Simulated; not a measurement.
# Cs2SbAgCl6, r2SCAN: a self-consistent calculation at fixed positions

Program: an electronic-structure code (development build), plane waves with its own PAW datasets. The cell is strained, with displaced atoms. It was generated, and needn't be a real material.

## Input

Lengths are in Å, energies in eV and positions fractional. Keys for the starting density, mixing and convergence are left out.

```yaml
crystal:
  lattice:
    - [-0.016048, 5.208366, 5.255831]
    - [5.354231, -0.100287, 5.340071]
    - [5.362085, 5.300459, -0.108141]
  atoms:
    - { symbol: Cs, position: [0.256353, 0.271387, 0.242635] }
    - { symbol: Cs, position: [0.836164, 0.707702, 0.773132] }
    - { symbol: Sb, position: [0.018424, 0.979554, 0.968766] }
    - { symbol: Ag, position: [0.478904, 0.528691, 0.511827] }
    - { symbol: Cl, position: [0.698588, 0.231535, 0.260724] }
    - { symbol: Cl, position: [0.243225, 0.746944, 0.222573] }
    - { symbol: Cl, position: [0.231398, 0.723713, 0.770387] }
    - { symbol: Cl, position: [0.738383, 0.273175, 0.715476] }
    - { symbol: Cl, position: [0.217231, 0.281652, 0.784434] }
    - { symbol: Cl, position: [0.815402, 0.74021, 0.223007] }
kpoints:
  mp_grid: { grid: [3, 3, 3], shift: [0.0, 0.0, 0.5] }
magnetization:
  spin_polarized: false
scf:
  occupations: { method: fermi_dirac, width: 0.1411 }
  lower_state_search: "off"
hamiltonian:
  pseudopotentials: { kind: paw }
  xc: r2scan
basis:
  ecutwfc: 500
```

## Result

- Free energy: -31989.7156 eV per cell, -3198.9716 eV per atom (its zero depends on the PAW datasets)
- Energy extrapolated to zero smearing: -31989.7153 eV per cell
- Valence electrons: 94
- k-points at the start of the run: 14
- Spin: not polarised

Electrons near each atom are the smooth valence density's integral over a sphere (radii in Å: Cs 1.40, Sb 1.40, Ag 1.40, Cl 1.28). The spheres may overlap, only waves up to 11 Å⁻¹ are summed, and the values aren't ionic charges.

| Atom | Electrons |
|---|---|
| Cs 1 | 6.69 |
| Cs 2 | 6.71 |
| Sb 3 | 12.89 |
| Ag 4 | 17.94 |
| Cl 5 | 6.19 |
| Cl 6 | 6.23 |
| Cl 7 | 6.34 |
| Cl 8 | 6.23 |
| Cl 9 | 6.25 |
| Cl 10 | 6.29 |

Long-wave Fourier components of the smooth valence density, as its integral over the cell times exp(-iG·r), in electrons:

| h k l | d, Å | Re | Im |
|---|---|---|---|
| 0 0 1 | 6.247 | -0.82 | 3.53 |
| 0 1 0 | 6.235 | -9.67 | 4.33 |
| 1 0 0 | 6.104 | 1.09 | -5.13 |
| 1 1 1 | 6.080 | -4.70 | 5.48 |
| 0 1 1 | 5.366 | 25.9 | -0.50 |
| 1 1 0 | 5.349 | 27.6 | 7.98 |
| 1 0 1 | 5.302 | 29.0 | 2.83 |
| 0 1 -1 | 3.836 | 24.0 | 3.71 |
| 1 0 -1 | 3.797 | 24.7 | -5.77 |
| 1 2 1 | 3.780 | 23.7 | -2.86 |
| 1 -1 0 | 3.775 | 21.1 | -2.82 |
| 1 1 2 | 3.768 | 22.8 | -8.36 |
| 2 1 1 | 3.700 | 21.8 | 1.35 |
| 1 1 -1 | 3.260 | -8.41 | -1.63 |

This state isn't known to be the ground state.
